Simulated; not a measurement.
# GeBaAg2Se4, r2SCAN: a self-consistent calculation at fixed positions

Program: an electronic-structure code (development build), plane waves with its own PAW datasets. The cell is strained, with displaced atoms. It was generated, and needn't be a real material.

## Input

Lengths are in Å, energies in eV and positions fractional. Keys for the starting density, mixing and convergence are left out.

```yaml
crystal:
  lattice:
    - [-3.568785, 3.698234, 4.170396]
    - [3.591394, -3.709756, 4.199871]
    - [3.477419, 3.620969, -4.180536]
  atoms:
    - { symbol: Ge, position: [0.518501, 0.495444, 0.999104] }
    - { symbol: Ba, position: [0.00896, 0.003796, 0.998053] }
    - { symbol: Ag, position: [0.703222, 0.202275, 0.488399] }
    - { symbol: Ag, position: [0.287275, 0.804615, 0.510144] }
    - { symbol: Se, position: [0.855917, 0.84405, 0.384725] }
    - { symbol: Se, position: [0.498962, 0.462655, 0.642097] }
    - { symbol: Se, position: [0.140298, 0.530872, 0.982507] }
    - { symbol: Se, position: [0.564109, 0.183368, 0.026812] }
kpoints:
  mp_grid: { grid: [3, 4, 4], shift: [0.5, 0.0, 0.0] }
magnetization:
  spin_polarized: false
scf:
  occupations: { method: fermi_dirac, width: 0.0344 }
  lower_state_search: "off"
hamiltonian:
  pseudopotentials: { kind: paw }
  xc: r2scan
basis:
  ecutwfc: 500
```

## Result

- Free energy: -47393.9770 eV per cell, -5924.2471 eV per atom (its zero depends on the PAW datasets)
- Energy extrapolated to zero smearing: -47393.9770 eV per cell
- Valence electrons: 126
- k-points at the start of the run: 26
- Spin: not polarised

Electrons near each atom are the smooth valence density's integral over a sphere (radii in Å: Ge 1.40, Ba 1.40, Ag 1.40, Se 1.40). The spheres may overlap, only waves up to 11 Å⁻¹ are summed, and the values aren't ionic charges.

| Atom | Electrons |
|---|---|
| Ge 1 | 13.37 |
| Ba 2 | 7.29 |
| Ag 3 | 18.03 |
| Ag 4 | 17.93 |
| Se 5 | 15.15 |
| Se 6 | 15.26 |
| Se 7 | 15.03 |
| Se 8 | 15.20 |

Long-wave Fourier components of the smooth valence density, as the integral over the cell of the density times exp(-iG·r), in electrons:

| h k l | d, Å | Re | Im |
|---|---|---|---|
| 0 1 -1 | 5.516 | -27.0 | 1.36 |
| 1 0 0 | 5.502 | -23.3 | 6.39 |
| 0 1 0 | 5.414 | -8.85 | -2.43 |
| 1 0 -1 | 5.386 | -9.89 | 1.12 |
| 1 -1 0 | 5.148 | -7.84 | -8.40 |
| 0 0 1 | 5.021 | -5.83 | 0.81 |
| 1 1 -1 | 4.185 | -27.8 | -0.53 |
| 1 -1 1 | 3.659 | 8.06 | 3.62 |
| 1 -1 -1 | 3.534 | 8.94 | -0.20 |
| 0 2 -1 | 3.257 | 34.0 | -38.1 |
| 2 0 -1 | 3.238 | 30.7 | -38.4 |
| 1 1 0 | 3.218 | 37.7 | 34.0 |
| 1 1 -2 | 3.212 | 35.8 | 35.2 |
| 1 -2 1 | 3.061 | 5.73 | -20.1 |

This state isn't known to be the ground state.
